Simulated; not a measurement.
# Tb4Sn2S10, PBE: a self-consistent calculation at fixed positions

Program: an electronic-structure code (development build), plane waves with its own PAW datasets. The cell is a slab in vacuum. It was generated, and needn't be a real material.

## Input

Lengths are in Å, energies in eV and positions fractional. Keys for the starting density, mixing and convergence are left out.

```yaml
crystal:
  lattice:
    - [11.209742, 0.0, 0.0]
    - [0.010239, -3.787605, 0.0]
    - [0.0, 0.0, 15.543285]
  atoms:
    - { symbol: Tb, position: [0.163427, 0.501813, 0.104702] }
    - { symbol: Tb, position: [0.83391, 0.48158, 0.139767] }
    - { symbol: Tb, position: [0.328589, 0.50334, 0.354234] }
    - { symbol: Tb, position: [0.672691, 0.478957, 0.388635] }
    - { symbol: Sn, position: [0.997483, 0.016799, 0.373136] }
    - { symbol: Sn, position: [0.50646, 0.005255, 0.124807] }
    - { symbol: S, position: [0.098222, 0.493559, 0.291604] }
    - { symbol: S, position: [0.900371, 0.49905, 0.456853] }
    - { symbol: S, position: [0.416791, 0.502922, 0.035466] }
    - { symbol: S, position: [0.588879, 0.496612, 0.2103] }
    - { symbol: S, position: [0.200609, 0.010536, 0.457344] }
    - { symbol: S, position: [0.801326, 0.012315, 0.28567] }
    - { symbol: S, position: [0.303821, 0.011729, 0.210482] }
    - { symbol: S, position: [0.700252, 0.977475, 0.041799] }
    - { symbol: S, position: [0.009522, 0.001755, 0.129175] }
    - { symbol: S, position: [0.493977, 0.998822, 0.366102] }
kpoints:
  mp_grid: { grid: [2, 5, 1], shift: [0.5, 0.5, 0.0] }
magnetization:
  spin_polarized: false
scf:
  occupations: { method: fermi_dirac }
  lower_state_search: "off"
hamiltonian:
  pseudopotentials: { kind: paw }
  xc: pbe
basis:
  ecutwfc: 420
```

## Result

- Free energy: -60841.5437 eV per cell, -3802.5965 eV per atom (its zero depends on the PAW datasets)
- Energy extrapolated to zero smearing: -60839.9092 eV per cell
- Valence electrons: 164
- k-points at the start of the run: 5
- Spin: not polarised

Electrons near each atom are the smooth valence density's integral over a sphere (radii in Å: Tb 1.40, Sn 1.40, S 1.32). The spheres may overlap, only waves up to 11 Å⁻¹ are summed, and the values aren't ionic charges.

| Atom | Electrons |
|---|---|
| Tb 1 | 16.87 |
| Tb 2 | 16.80 |
| Tb 3 | 16.85 |
| Tb 4 | 16.83 |
| Sn 5 | 12.25 |
| Sn 6 | 12.29 |
| S 7 | 5.36 |
| S 8 | 5.34 |
| S 9 | 5.27 |
| S 10 | 5.38 |
| S 11 | 5.18 |
| S 12 | 5.35 |
| S 13 | 5.30 |
| S 14 | 5.24 |
| S 15 | 5.48 |
| S 16 | 5.41 |

Long-wave Fourier components of the smooth valence density, as the integral over the cell of the density times exp(-iG·r), in electrons:

| h k l | d, Å | Re | Im |
|---|---|---|---|
| 0 0 1 | 15.543 | 1.43 | -109 |
| 1 0 0 | 11.210 | 0.81 | 0.64 |
| 1 0 1 | 9.092 | -1.68 | -1.22 |
| 1 0 -1 | 9.092 | -2.42 | -0.46 |
| 0 0 2 | 7.772 | -1.87 | 0.35 |
| 1 0 2 | 6.387 | 1.81 | -6.32 |
| 1 0 -2 | 6.387 | 0.32 | 7.15 |
| 2 0 0 | 5.605 | -8.24 | -0.50 |
| 2 0 1 | 5.272 | 3.79 | 2.84 |
| 2 0 -1 | 5.272 | 1.02 | -6.91 |
| 0 0 3 | 5.181 | 3.43 | -61.6 |
| 1 0 3 | 4.703 | -10.4 | -9.72 |
| 1 0 -3 | 4.703 | -13.1 | -4.79 |
| 2 0 2 | 4.546 | -2.39 | -8.67 |

This state isn't known to be the ground state. Spin polarisation was switched off, and a magnetic state may lie much lower.
